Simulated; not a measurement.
# SiFe2V, a composed functional: a self-consistent calculation at fixed positions

Program: an electronic-structure code (development build), plane waves with its own PAW datasets. The cell matches entry 1539793 of the Crystallography Open Database, at 1.006 times its volume per atom.

## Input

Lengths are in Å, energies in eV and positions fractional. Keys for the starting density, mixing and convergence are left out.

```yaml
crystal:
  lattice:
    - [0.0, 2.820577, 2.820577]
    - [2.820577, 0.0, 2.820577]
    - [2.820577, 2.820577, 0.0]
  atoms:
    - { symbol: Si, position: [0.5, 0.5, 0.5] }
    - { symbol: Fe, position: [0.25, 0.25, 0.25] }
    - { symbol: Fe, position: [0.75, 0.75, 0.75] }
    - { symbol: V, position: [0.0, 0.0, 0.0] }
kpoints:
  mp_grid: { grid: [6, 6, 6], shift: [0.0, 0.0, 0.0] }
magnetization:
  spin_polarized: false
scf:
  occupations: { method: fermi_dirac }
  lower_state_search: "off"
hamiltonian:
  pseudopotentials: { kind: paw }
  xc: { exchange: { rpw86: 0.56, pbe: 0.44 }, correlation: pbe }
basis:
  ecutwfc: 420
```

## Result

- Free energy: -12558.2551 eV per cell, -3139.5638 eV per atom (its zero depends on the PAW datasets)
- Energy extrapolated to zero smearing: -12558.1653 eV per cell
- Valence electrons: 49
- k-points at the start of the run: 16
- Spin: not polarised

Electrons near each atom are the smooth valence density's integral over a sphere (radii in Å: Si 1.40, Fe 1.40, V 1.40). The spheres may overlap, only waves up to 11 Å⁻¹ are summed, and the values aren't ionic charges.

| Atom | Electrons |
|---|---|
| Si 1 | 3.97 |
| Fe 2 | 16.34 |
| Fe 3 | 16.34 |
| V 4 | 12.75 |

Long-wave Fourier components of the smooth valence density, as its integral over the cell times exp(-iG·r), in electrons:

| h k l | d, Å | Re | Im |
|---|---|---|---|
| 0 0 1 | 3.257 | 7.50 | 0.00 |
| 0 1 0 | 3.257 | 7.50 | 0.00 |
| 1 0 0 | 3.257 | 7.50 | 0.00 |
| 1 1 1 | 3.257 | 7.50 | 0.00 |
| 0 1 1 | 2.821 | -13.3 | 0.00 |
| 1 0 1 | 2.821 | -13.3 | 0.00 |
| 1 1 0 | 2.821 | -13.3 | 0.00 |
| 0 1 -1 | 1.994 | 22.3 | 0.00 |
| 1 0 -1 | 1.994 | 22.3 | 0.00 |
| 1 1 2 | 1.994 | 22.3 | 0.00 |
| 1 2 1 | 1.994 | 22.3 | 0.00 |
| 1 -1 0 | 1.994 | 22.3 | 0.00 |
| 2 1 1 | 1.994 | 22.3 | 0.00 |
| 1 1 -1 | 1.701 | 4.73 | 0.00 |

This state isn't known to be the ground state.
